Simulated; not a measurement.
# Mo6Zr2, PBE: a self-consistent calculation at fixed positions

Program: an electronic-structure code (development build), plane waves with its own PAW datasets. The cell matches entry 1523052 of the Crystallography Open Database, at 0.991 times its volume per atom.

## Input

Lengths are in Å, energies in eV and positions fractional. Keys for the starting density, mixing and convergence are left out.

```yaml
crystal:
  lattice:
    - [4.92696789, 0.0, 0.0]
    - [0.0, 4.92696789, 0.0]
    - [0.0, 0.0, 4.92696789]
  atoms:
    - { symbol: Mo, position: [0.25, 0.0, 0.5], spin: 2, spin_axis: [-0.6266, -0.69899, -0.34467] }
    - { symbol: Mo, position: [0.5, 0.75, 0.0], spin: 2, spin_axis: [-0.79724, 0.52137, 0.30429] }
    - { symbol: Mo, position: [0.75, 0.0, 0.5], spin: 2, spin_axis: [0.08094, -0.45026, 0.88922] }
    - { symbol: Mo, position: [0.5, 0.25, 0.0], spin: 2, spin_axis: [-0.40685, -0.22065, -0.88645] }
    - { symbol: Mo, position: [0.0, 0.5, 0.75], spin: 2, spin_axis: [-0.12431, -0.06638, -0.99002] }
    - { symbol: Mo, position: [0.0, 0.5, 0.25], spin: 2, spin_axis: [-0.67674, 0.43276, -0.59561] }
    - { symbol: Zr, position: [0.0, 0.0, 0.0] }
    - { symbol: Zr, position: [0.5, 0.5, 0.5] }
kpoints:
  mp_grid: { grid: [4, 4, 4], shift: [0.0, 0.0, 0.0] }
magnetization:
  noncollinear: true
  spin_orbit: false
scf:
  occupations: { method: fermi_dirac }
hamiltonian:
  pseudopotentials: { kind: paw }
  xc: pbe
basis:
  ecutwfc: 420
```

## Result

- Free energy: -38099.8676 eV per cell, -4762.4834 eV per atom (its zero depends on the PAW datasets)
- Energy extrapolated to zero smearing: -38099.7727 eV per cell
- Valence electrons: 108
- k-points at the start of the run: 64
- Spin: spinor wavefunctions, with every site's spin moment under 0.01 μB

Electrons near each atom are the smooth valence density's integral over a sphere (radii in Å: Mo 1.40, Zr 1.40). The spheres may overlap, only waves up to 11 Å⁻¹ are summed, and the values aren't ionic charges.

| Atom | Electrons |
|---|---|
| Mo 1 | 13.15 |
| Mo 2 | 13.15 |
| Mo 3 | 13.15 |
| Mo 4 | 13.15 |
| Mo 5 | 13.15 |
| Mo 6 | 13.15 |
| Zr 7 | 10.80 |
| Zr 8 | 10.80 |

Long-wave Fourier components of the smooth valence density, as its integral over the cell times exp(-iG·r), in electrons:

| h k l | d, Å | Re | Im |
|---|---|---|---|
| 0 1 1 | 3.484 | -3.75 | 0.00 |
| 0 1 -1 | 3.484 | -3.75 | 0.00 |
| 1 0 1 | 3.484 | -3.75 | 0.00 |
| 1 0 -1 | 3.484 | -3.75 | 0.00 |
| 1 1 0 | 3.484 | -3.75 | 0.00 |
| 1 -1 0 | 3.484 | -3.75 | 0.00 |
| 0 0 2 | 2.463 | 21.3 | 0.00 |
| 0 2 0 | 2.463 | 21.3 | 0.00 |
| 2 0 0 | 2.463 | 21.3 | 0.00 |
| 0 1 2 | 2.203 | 20.5 | 0.00 |
| 0 1 -2 | 2.203 | 20.5 | 0.00 |
| 0 2 1 | 2.203 | -20.5 | 0.00 |
| 0 2 -1 | 2.203 | -20.5 | 0.00 |
| 1 0 2 | 2.203 | -20.5 | 0.00 |

This state isn't known to be the ground state.
